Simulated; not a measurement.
# Mn4C4O12, PBE +U: a self-consistent calculation at fixed positions

Program: an electronic-structure code (development build), plane waves with its own PAW datasets. The cell is a known structure type with other elements put in, at an estimated volume. It was generated, and needn't be a real material.

## Input

Lengths are in Å, energies in eV and positions fractional. Keys for the starting density, mixing and convergence are left out.

```yaml
crystal:
  lattice:
    - [2.28900009, 1.32155743, 4.92781479]
    - [-2.28900009, 3.9646713, 0.0]
    - [6.86700026, -1.32155743, -4.92781479]
  atoms:
    - { symbol: Mn, position: [0.0, 0.0, 0.0] }
    - { symbol: Mn, position: [0.5, 0.0, 0.5] }
    - { symbol: Mn, position: [0.0, 0.5, 0.5] }
    - { symbol: Mn, position: [0.5, 0.5, 0.0] }
    - { symbol: C, position: [0.0, 0.75, 0.25] }
    - { symbol: C, position: [0.5, 0.75, 0.75] }
    - { symbol: C, position: [0.0, 0.25, 0.75] }
    - { symbol: C, position: [0.5, 0.25, 0.25] }
    - { symbol: O, position: [0.1382, 0.75, 0.3882] }
    - { symbol: O, position: [0.6382, 0.75, 0.8882] }
    - { symbol: O, position: [0.0, 0.0264, 0.25] }
    - { symbol: O, position: [0.5, 0.0264, 0.75] }
    - { symbol: O, position: [0.3618, 0.4736, 0.6118] }
    - { symbol: O, position: [0.8618, 0.4736, 0.1118] }
    - { symbol: O, position: [0.3618, 0.25, 0.1118] }
    - { symbol: O, position: [0.8618, 0.25, 0.6118] }
    - { symbol: O, position: [0.0, 0.9736, 0.75] }
    - { symbol: O, position: [0.5, 0.9736, 0.25] }
    - { symbol: O, position: [0.1382, 0.5264, 0.8882] }
    - { symbol: O, position: [0.6382, 0.5264, 0.3882] }
kpoints:
  mp_grid: { grid: [4, 5, 3], shift: [0.5, 0.0, 0.0] }
magnetization:
  spin_polarized: true
scf:
  occupations: { method: methfessel_paxton, width: 0.2904 }
hamiltonian:
  pseudopotentials: { kind: paw }
  xc: pbe
  hubbard:
    projectors: all-electron-ortho-atomic
    sites: [{ species: Mn, l: d, u_eff: 4.63 }]
basis:
  ecutwfc: 420
```

## Result

- Free energy: -23401.8880 eV per cell, -1170.0944 eV per atom (its zero depends on the PAW datasets)
- Energy extrapolated to zero smearing: -23401.8880 eV per cell
- Valence electrons: 148
- k-points at the start of the run: 30
- Spin: collinear
- Total spin moment of the cell: about 0.0 μB

Electrons near each atom are the smooth valence density's integral over a sphere (radii in Å: Mn 1.40, C 1.06, O 0.95). The spheres may overlap, only waves up to 11 Å⁻¹ are summed, and the values aren't ionic charges. The spin moments are the program's own, from other spheres that don't overlap.

| Atom | Electrons | Spin moment, μB |
|---|---|---|
| Mn 1 | 14.52 | -4.13 |
| Mn 2 | 14.52 | -4.13 |
| Mn 3 | 14.52 | 4.13 |
| Mn 4 | 14.52 | 4.13 |
| C 5 | 6.24 | 0.00 |
| C 6 | 6.24 | 0.00 |
| C 7 | 6.24 | 0.00 |
| C 8 | 6.24 | 0.00 |
| O 9 | 6.08 | 0.00 |
| O 10 | 6.08 | 0.00 |
| O 11 | 6.08 | 0.00 |
| O 12 | 6.08 | 0.00 |
| O 13 | 6.08 | 0.00 |
| O 14 | 6.08 | 0.00 |
| O 15 | 6.08 | 0.00 |
| O 16 | 6.08 | 0.00 |
| O 17 | 6.08 | 0.00 |
| O 18 | 6.08 | 0.00 |
| O 19 | 6.08 | 0.00 |
| O 20 | 6.08 | 0.00 |

Long-wave Fourier components of the smooth valence density, as its integral over the cell times exp(-iG·r), in electrons:

| h k l | d, Å | Re | Im |
|---|---|---|---|
| 1 1 -1 | 3.494 | 22.4 | 0.00 |
| 1 -1 1 | 3.494 | 22.4 | 0.00 |
| 0 0 2 | 3.494 | 22.4 | 0.00 |
| 1 1 -3 | 2.703 | 57.0 | 0.00 |
| 1 -1 -1 | 2.703 | 57.0 | 0.00 |
| 2 0 0 | 2.703 | 57.0 | 0.00 |
| 2 0 -2 | 2.464 | -16.5 | 0.00 |
| 0 2 -2 | 2.289 | 21.6 | 0.00 |
| 1 1 1 | 2.289 | 21.6 | 0.00 |
| 1 -1 3 | 2.289 | 21.6 | 0.00 |
| 1 2 -3 | 2.076 | -29.6 | 0.00 |
| 1 -2 1 | 2.076 | 29.6 | 0.00 |
| 2 1 0 | 2.076 | 29.6 | 0.00 |
| 2 -1 2 | 2.076 | -29.6 | 0.00 |

This state isn't known to be the ground state.
